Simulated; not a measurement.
# Pd2NaSn3, r2SCAN: a self-consistent calculation at fixed positions

Program: an electronic-structure code (development build), plane waves with its own PAW datasets. The cell is a known structure type with other elements put in, at an estimated volume. It was generated, and needn't be a real material.

## Input

Lengths are in Å, energies in eV and positions fractional. Keys for the starting density, mixing and convergence are left out.

```yaml
crystal:
  lattice:
    - [5.628333, 0.0, 0.0]
    - [-2.814167, 4.874283, 0.0]
    - [0.0, 0.0, 4.436543]
  atoms:
    - { symbol: Pd, position: [0.3333, 0.6667, 0.0] }
    - { symbol: Pd, position: [0.6666, 0.3333, 0.0] }
    - { symbol: Na, position: [0.0, 0.0, 0.0] }
    - { symbol: Sn, position: [0.5, 0.0, 0.5] }
    - { symbol: Sn, position: [0.5, 0.5, 0.5] }
    - { symbol: Sn, position: [0.0, 0.5, 0.5] }
kpoints:
  mp_grid: { grid: [4, 4, 4], shift: [0.0, 0.0, 0.0] }
magnetization:
  spin_polarized: false
scf:
  occupations: { method: fermi_dirac }
  lower_state_search: "off"
hamiltonian:
  pseudopotentials: { kind: paw }
  xc: r2scan
basis:
  ecutwfc: 500
```

## Result

- Free energy: -33576.8590 eV per cell, -5596.1432 eV per atom (its zero depends on the PAW datasets)
- Energy extrapolated to zero smearing: -33576.8070 eV per cell
- Valence electrons: 87
- k-points at the start of the run: 21
- Spin: not polarised

Electrons near each atom are the smooth valence density's integral over a sphere (radii in Å: Pd 1.40, Na 1.40, Sn 1.40). The spheres may overlap, only waves up to 11 Å⁻¹ are summed, and the values aren't ionic charges.

| Atom | Electrons |
|---|---|
| Pd 1 | 17.42 |
| Pd 2 | 17.42 |
| Na 3 | 8.24 |
| Sn 4 | 12.50 |
| Sn 5 | 12.50 |
| Sn 6 | 12.50 |

Long-wave Fourier components of the smooth valence density, as its integral over the cell times exp(-iG·r), in electrons:

| h k l | d, Å | Re | Im |
|---|---|---|---|
| 0 1 0 | 4.874 | -18.5 | 0.00 |
| 1 0 0 | 4.874 | -18.5 | 0.00 |
| 1 -1 0 | 4.874 | -18.5 | 0.00 |
| 0 0 1 | 4.436 | 5.13 | 0.00 |
| 0 1 1 | 3.281 | 3.15 | 0.00 |
| 0 1 -1 | 3.281 | 3.15 | 0.00 |
| 1 0 1 | 3.281 | 3.14 | 0.00 |
| 1 0 -1 | 3.281 | 3.14 | 0.00 |
| 1 -1 1 | 3.281 | 3.14 | 0.00 |
| 1 -1 -1 | 3.281 | 3.14 | 0.00 |
| 1 1 0 | 2.814 | 20.8 | 0.01 |
| 1 -2 0 | 2.814 | 20.8 | 0.01 |
| 2 -1 0 | 2.814 | 20.8 | 0.01 |
| 0 2 0 | 2.437 | 16.3 | 0.00 |

This state isn't known to be the ground state.
